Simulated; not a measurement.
# C2Ge6F6Si2, PBE: a self-consistent calculation at fixed positions

Program: an electronic-structure code (development build), plane waves with its own PAW datasets. The cell is a known structure type with other elements put in, then strained and with its atoms displaced. It was generated, and needn't be a real material.

## Input

Lengths are in Å, energies in eV and positions fractional. Keys for the starting density, mixing and convergence are left out.

```yaml
crystal:
  lattice:
    - [5.474024, 4.489582, 0.01441]
    - [5.307033, -4.282351, 0.027373]
    - [0.251281, 0.013852, -5.755862]
  atoms:
    - { symbol: C, position: [0.367552, 0.34793, 0.241826] }
    - { symbol: C, position: [0.643352, 0.649529, 0.768535] }
    - { symbol: Ge, position: [0.287806, 0.948117, 0.198904] }
    - { symbol: Ge, position: [0.051524, 0.702948, 0.796676] }
    - { symbol: Ge, position: [0.700914, 0.039832, 0.808752] }
    - { symbol: Ge, position: [0.945695, 0.301077, 0.196175] }
    - { symbol: F, position: [0.381438, 0.373236, 0.03906] }
    - { symbol: F, position: [0.636402, 0.624419, 0.963844] }
    - { symbol: Ge, position: [0.17675, 0.165544, 0.633271] }
    - { symbol: Ge, position: [0.835335, 0.817104, 0.350255] }
    - { symbol: Si, position: [0.201453, 0.196458, 0.330825] }
    - { symbol: Si, position: [0.809755, 0.807383, 0.689736] }
    - { symbol: F, position: [0.51414, 0.289322, 0.303115] }
    - { symbol: F, position: [0.703714, 0.477659, 0.678556] }
    - { symbol: F, position: [0.491007, 0.715444, 0.679653] }
    - { symbol: F, position: [0.28395, 0.523354, 0.314735] }
kpoints:
  mp_grid: { grid: [3, 3, 3], shift: [0.5, 0.0, 0.5] }
magnetization:
  spin_polarized: false
scf:
  occupations: { method: fermi_dirac }
  lower_state_search: "off"
hamiltonian:
  pseudopotentials: { kind: paw }
  xc: pbe
basis:
  ecutwfc: 420
```

## Result

- Free energy: -32356.5898 eV per cell, -2022.2869 eV per atom (its zero depends on the PAW datasets)
- Energy extrapolated to zero smearing: -32356.5214 eV per cell
- Valence electrons: 142
- k-points at the start of the run: 14
- Spin: not polarised

Electrons near each atom are the smooth valence density's integral over a sphere (radii in Å: C 1.06, Ge 1.40, F 0.96, Si 1.40). The spheres may overlap, only waves up to 11 Å⁻¹ are summed, and the values aren't ionic charges.

| Atom | Electrons |
|---|---|
| C 1 | 8.25 |
| C 2 | 7.87 |
| Ge 3 | 13.10 |
| Ge 4 | 13.13 |
| Ge 5 | 13.23 |
| Ge 6 | 12.95 |
| F 7 | 7.15 |
| F 8 | 7.19 |
| Ge 9 | 13.27 |
| Ge 10 | 12.97 |
| Si 11 | 6.35 |
| Si 12 | 6.42 |
| F 13 | 7.26 |
| F 14 | 6.98 |
| F 15 | 7.08 |
| F 16 | 6.96 |

Long-wave Fourier components of the smooth valence density, as its integral over the cell times exp(-iG·r), in electrons:

| h k l | d, Å | Re | Im |
|---|---|---|---|
| 1 0 0 | 6.929 | 1.54 | 0.13 |
| 0 1 0 | 6.675 | 1.09 | 1.60 |
| 0 0 1 | 5.757 | 0.87 | -1.10 |
| 1 1 0 | 5.383 | -9.82 | 0.14 |
| 1 0 1 | 4.490 | -24.3 | 1.38 |
| 0 1 1 | 4.408 | -23.5 | 1.16 |
| 1 -1 0 | 4.383 | 22.9 | -3.44 |
| 1 0 -1 | 4.368 | 12.8 | 3.45 |
| 0 1 -1 | 4.312 | 14.1 | -1.33 |
| 1 1 1 | 4.012 | 4.57 | 0.53 |
| 1 1 -1 | 3.857 | 6.88 | 2.74 |
| 1 -1 1 | 3.493 | -13.4 | 0.98 |
| 1 -1 -1 | 3.482 | -10.2 | 0.67 |
| 2 0 0 | 3.464 | -15.4 | -0.97 |

This state isn't known to be the ground state.
